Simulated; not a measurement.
# NC4OH5, PBE: a self-consistent calculation at fixed positions

Program: an electronic-structure code (development build), plane waves with its own PAW datasets. The system is an isolated atom, molecule or cluster in a periodic box.

## Input

Lengths are in Å, energies in eV and positions fractional. Keys for the starting density, mixing and convergence are left out.

```yaml
crystal:
  lattice:
    - [12.23782, 0.0, 0.0]
    - [0.0, 11.941425, 0.0]
    - [0.0, 0.0, 15.289372]
  atoms:
    - { symbol: "N", position: [0.513577979, 0.474828078, 0.510031345] }
    - { symbol: C, position: [0.481911481, 0.534570908, 0.446067628] }
    - { symbol: C, position: [0.439858926, 0.458121887, 0.585185784] }
    - { symbol: C, position: [0.431754078, 0.541089639, 0.644699207] }
    - { symbol: C, position: [0.556268438, 0.549050751, 0.366883239] }
    - { symbol: O, position: [0.545964338, 0.489691416, 0.301116816] }
    - { symbol: H, position: [0.404877707, 0.576563966, 0.446952102] }
    - { symbol: H, position: [0.393967677, 0.385539142, 0.592484452] }
    - { symbol: H, position: [0.376201551, 0.528466507, 0.698883184] }
    - { symbol: H, position: [0.478131297, 0.614460858, 0.637362812] }
    - { symbol: H, position: [0.623798449, 0.610829477, 0.369636996] }
kpoints:
  mp_grid: { grid: [1, 1, 1], shift: [0.0, 0.0, 0.0] }
magnetization:
  spin_polarized: false
scf:
  occupations: { method: fermi_dirac }
  lower_state_search: "off"
hamiltonian:
  pseudopotentials: { kind: paw }
  xc: pbe
basis:
  ecutwfc: 420
```

## Result

- Free energy: -2031.7774 eV per cell, -184.7070 eV per atom (its zero depends on the PAW datasets)
- Energy extrapolated to zero smearing: -2031.7774 eV per cell
- Valence electrons: 32
- k-points at the start of the run: 1
- Spin: not polarised

Electrons near each atom are the smooth valence density's integral over a sphere (radii in Å: N 1.02, C 1.06, O 0.95, H 0.66). The spheres may overlap, only waves up to 11 Å⁻¹ are summed, and the values aren't ionic charges.

| Atom | Electrons |
|---|---|
| N 1 | 5.36 |
| C 2 | 4.84 |
| C 3 | 4.66 |
| C 4 | 4.60 |
| C 5 | 4.95 |
| O 6 | 5.86 |
| H 7 | 0.90 |
| H 8 | 0.93 |
| H 9 | 0.87 |
| H 10 | 0.92 |
| H 11 | 0.86 |

Long-wave Fourier components of the smooth valence density, as its integral over the cell times exp(-iG·r), in electrons:

| h k l | d, Å | Re | Im |
|---|---|---|---|
| 0 0 1 | 15.289 | -22.1 | -3.30 |
| 1 0 0 | 12.238 | -29.0 | -1.21 |
| 0 1 0 | 11.941 | -29.6 | 1.89 |
| 1 0 1 | 9.554 | 25.8 | 4.92 |
| 1 0 -1 | 9.554 | 14.5 | -1.82 |
| 0 1 1 | 9.411 | 21.1 | 2.29 |
| 0 1 -1 | 9.411 | 19.7 | -4.42 |
| 1 1 0 | 8.547 | 26.6 | -0.56 |
| 1 -1 0 | 8.547 | 27.3 | 2.63 |
| 0 0 2 | 7.645 | 3.44 | 0.96 |
| 1 1 1 | 7.460 | -24.0 | -3.41 |
| 1 1 -1 | 7.460 | -12.6 | 2.46 |
| 1 -1 1 | 7.460 | -23.6 | -6.19 |
| 1 -1 -1 | 7.460 | -14.3 | 1.64 |

This state isn't known to be the ground state.
